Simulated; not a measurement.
# ZnO, r2SCAN: a self-consistent calculation at fixed positions

Program: an electronic-structure code (development build), plane waves with its own PAW datasets. The system is an isolated atom, molecule or cluster in a periodic box.

## Input

Lengths are in Å, energies in eV and positions fractional. Keys for the starting density, mixing and convergence are left out.

```yaml
crystal:
  lattice:
    - [10.647152, 0.0, 0.0]
    - [0.0, 11.335568, 0.0]
    - [0.0, 0.0, 13.6461]
  atoms:
    - { symbol: Zn, position: [0.29812, 0.374257, 0.220577] }
    - { symbol: O, position: [0.272116, 0.436218, 0.353305] }
kpoints:
  mp_grid: { grid: [1, 1, 1], shift: [0.0, 0.0, 0.0] }
magnetization:
  spin_polarized: false
scf:
  occupations: { method: fermi_dirac, width: 0.0425 }
  lower_state_search: "off"
hamiltonian:
  pseudopotentials: { kind: paw }
  xc: r2scan
basis:
  ecutwfc: 500
```

## Result

- Free energy: -3888.2470 eV per cell, -1944.1235 eV per atom (its zero depends on the PAW datasets)
- Energy extrapolated to zero smearing: -3888.2422 eV per cell
- Valence electrons: 18
- k-points at the start of the run: 1
- Spin: not polarised

Electrons near each atom are the smooth valence density's integral over a sphere (radii in Å: Zn 1.40, O 0.95). The spheres may overlap, only waves up to 11 Å⁻¹ are summed, and the values aren't ionic charges.

| Atom | Electrons |
|---|---|
| Zn 1 | 10.86 |
| O 2 | 5.33 |

Long-wave Fourier components of the smooth valence density, as its integral over the cell times exp(-iG·r), in electrons:

| h k l | d, Å | Re | Im |
|---|---|---|---|
| 0 0 1 | 13.646 | -1.87 | -16.2 |
| 0 1 0 | 11.336 | -13.7 | -10.4 |
| 1 0 0 | 10.647 | -4.17 | -16.9 |
| 0 1 1 | 8.720 | -7.50 | 12.3 |
| 0 1 -1 | 8.720 | 11.6 | -12.1 |
| 1 0 1 | 8.394 | -15.2 | 5.70 |
| 1 0 -1 | 8.394 | 15.1 | -2.03 |
| 1 1 0 | 7.761 | -6.64 | 15.5 |
| 1 -1 0 | 7.761 | 12.7 | 10.3 |
| 0 0 2 | 6.823 | -11.7 | 2.09 |
| 1 1 1 | 6.746 | 13.9 | 4.33 |
| 1 1 -1 | 6.746 | -13.8 | -7.93 |
| 1 -1 1 | 6.746 | 8.77 | -13.9 |
| 1 -1 -1 | 6.746 | -9.17 | 9.53 |

This state isn't known to be the ground state.
